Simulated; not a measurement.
# Si2Ir2TbSr4Sn4, PBE: a self-consistent calculation at fixed positions

Program: an electronic-structure code (development build), plane waves with its own PAW datasets. The cell is a stack of two films. It was generated, and needn't be a real material.

## Input

Lengths are in Å, energies in eV and positions fractional. Keys for the starting density, mixing and convergence are left out.

```yaml
crystal:
  lattice:
    - [4.319098, 0.018013, -0.038475]
    - [-1.000502, 5.324359, 0.022307]
    - [-0.150281, 0.042308, 16.901502]
  atoms:
    - { symbol: Si, position: [0.879887, 0.250904, 0.10998] }
    - { symbol: Si, position: [0.668984, 0.810196, 0.1649] }
    - { symbol: Ir, position: [0.07974, 0.608017, 0.194114] }
    - { symbol: Ir, position: [0.499884, 0.456068, 0.084031] }
    - { symbol: Tb, position: [0.204175, 0.887898, 0.03021] }
    - { symbol: Sr, position: [0.557485, 0.086559, 0.329436] }
    - { symbol: Sr, position: [0.558445, 0.587863, 0.69185] }
    - { symbol: Sr, position: [0.0647, 0.091951, 0.520288] }
    - { symbol: Sr, position: [0.061413, 0.58721, 0.883364] }
    - { symbol: Sn, position: [0.569989, 0.589013, 0.483388] }
    - { symbol: Sn, position: [0.56081, 0.097205, 0.846856] }
    - { symbol: Sn, position: [0.070592, 0.583563, 0.366211] }
    - { symbol: Sn, position: [0.057554, 0.083267, 0.730983] }
kpoints:
  mp_grid: { grid: [4, 4, 1], shift: [0.5, 0.5, 0.5] }
magnetization:
  spin_polarized: false
scf:
  occupations: { method: fermi_dirac }
  lower_state_search: "off"
hamiltonian:
  pseudopotentials: { kind: paw }
  xc: pbe
basis:
  ecutwfc: 420
```

## Result

- Free energy: -73359.3471 eV per cell, -5643.0267 eV per atom (its zero depends on the PAW datasets)
- Energy extrapolated to zero smearing: -73358.8327 eV per cell
- Valence electrons: 157
- k-points at the start of the run: 8
- Spin: not polarised

Electrons near each atom are the smooth valence density's integral over a sphere (radii in Å: Si 1.40, Ir 1.40, Tb 1.40, Sr 1.40, Sn 1.40). The spheres may overlap, only waves up to 11 Å⁻¹ are summed, and the values aren't ionic charges.

| Atom | Electrons |
|---|---|
| Si 1 | 3.74 |
| Si 2 | 3.67 |
| Ir 3 | 15.96 |
| Ir 4 | 16.08 |
| Tb 5 | 16.88 |
| Sr 6 | 8.02 |
| Sr 7 | 8.03 |
| Sr 8 | 8.03 |
| Sr 9 | 8.08 |
| Sn 10 | 12.31 |
| Sn 11 | 12.30 |
| Sn 12 | 12.29 |
| Sn 13 | 12.31 |

Long-wave Fourier components of the smooth valence density, as its integral over the cell times exp(-iG·r), in electrons:

| h k l | d, Å | Re | Im |
|---|---|---|---|
| 0 0 1 | 16.899 | 16.3 | -11.9 |
| 0 0 2 | 8.450 | 3.30 | -4.27 |
| 0 0 3 | 5.633 | -9.56 | -31.1 |
| 0 1 0 | 5.328 | -12.3 | 14.4 |
| 0 1 1 | 5.089 | 21.3 | 28.3 |
| 0 1 -1 | 5.074 | -10.1 | -22.1 |
| 0 1 2 | 4.518 | 1.74 | 17.0 |
| 0 1 -2 | 4.497 | -6.75 | -1.64 |
| 1 0 0 | 4.248 | 2.83 | -16.8 |
| 0 0 4 | 4.225 | 1.04 | -8.44 |
| 1 0 -1 | 4.136 | 3.80 | -8.52 |
| 1 0 1 | 4.104 | -9.20 | -18.2 |
| 0 1 3 | 3.881 | 9.34 | 7.05 |
| 0 1 -3 | 3.861 | 13.8 | 0.29 |

This state isn't known to be the ground state.
